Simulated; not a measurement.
# N2SbRe2, HSE06: a self-consistent calculation at fixed positions

Program: an electronic-structure code (development build), plane waves with its own PAW datasets. The cell is a known structure type with other elements put in, then strained and with its atoms displaced. It was generated, and needn't be a real material.

## Input

Lengths are in Å, energies in eV and positions fractional. Keys for the starting density, mixing and convergence are left out.

```yaml
crystal:
  lattice:
    - [0.038128, 3.632099, -0.05111]
    - [3.616638, 0.038128, 0.104511]
    - [1.652251, 1.920759, -6.054226]
  atoms:
    - { symbol: "N", position: [0.288296, 0.749484, 0.516309], spin: 0.0 }
    - { symbol: "N", position: [0.755403, 0.255956, 0.513125], spin: 0.0 }
    - { symbol: Sb, position: [0.046893, 0.003626, 0.002502], spin: 0.0 }
    - { symbol: Re, position: [0.293146, 0.380372, 0.335235], spin: 2.0 }
    - { symbol: Re, position: [0.625577, 0.661492, 0.673458], spin: -2.0 }
kpoints:
  mp_grid: { grid: [3, 3, 2], shift: [0, 0, 0] }
magnetization:
  spin_polarized: true
scf:
  occupations: { method: methfessel_paxton, width: 0.0722 }
hamiltonian:
  pseudopotentials: { kind: paw }
  xc: hse06
basis:
  ecutwfc: 420
```

## Result

The hybrid ran on the mesh above. Its free energy and density were then corrected to a 5×5×3 mesh, by adding the change that a PBE run showed between the two meshes.

- Free energy: -28989.7153 eV per cell, -5797.9431 eV per atom (its zero depends on the PAW datasets)
- Valence electrons: 55
- k-points at the start of the run: 10
- Spin: collinear
- Total spin moment of the cell: about 0.0 μB

Electrons near each atom are the smooth valence density's integral over a sphere (radii in Å: N 1.02, Sb 1.40, Re 1.40). The spheres may overlap, only waves up to 11 Å⁻¹ are summed, and the values aren't ionic charges. The spin moments are the program's own, from other spheres that don't overlap.

| Atom | Electrons | Spin moment, μB |
|---|---|---|
| N 1 | 5.14 | 0.00 |
| N 2 | 5.07 | 0.00 |
| Sb 3 | 12.96 | 0.00 |
| Re 4 | 13.75 | -0.02 |
| Re 5 | 14.06 | -0.03 |

Long-wave Fourier components of the smooth valence density, as its integral over the cell times exp(-iG·r), in electrons:

| h k l | d, Å | Re | Im |
|---|---|---|---|
| 0 0 1 | 6.071 | -8.51 | 0.96 |
| 0 1 0 | 3.518 | -2.09 | 1.36 |
| 1 0 1 | 3.506 | 0.92 | -5.48 |
| 1 0 0 | 3.451 | -0.41 | -5.21 |
| 0 1 1 | 3.408 | 3.16 | 0.72 |
| 0 0 2 | 3.036 | 7.07 | -1.06 |
| 0 1 -1 | 2.776 | 23.0 | -1.56 |
| 1 0 2 | 2.743 | 21.3 | 0.62 |
| 1 0 -1 | 2.664 | 21.7 | 1.81 |
| 0 1 2 | 2.620 | 21.2 | -2.98 |
| 1 1 1 | 2.589 | 15.3 | 0.33 |
| 1 -1 0 | 2.532 | 13.8 | 3.82 |
| 1 1 0 | 2.400 | 7.88 | -3.55 |
| 1 -1 1 | 2.389 | 8.08 | -4.58 |

This state isn't known to be the ground state.
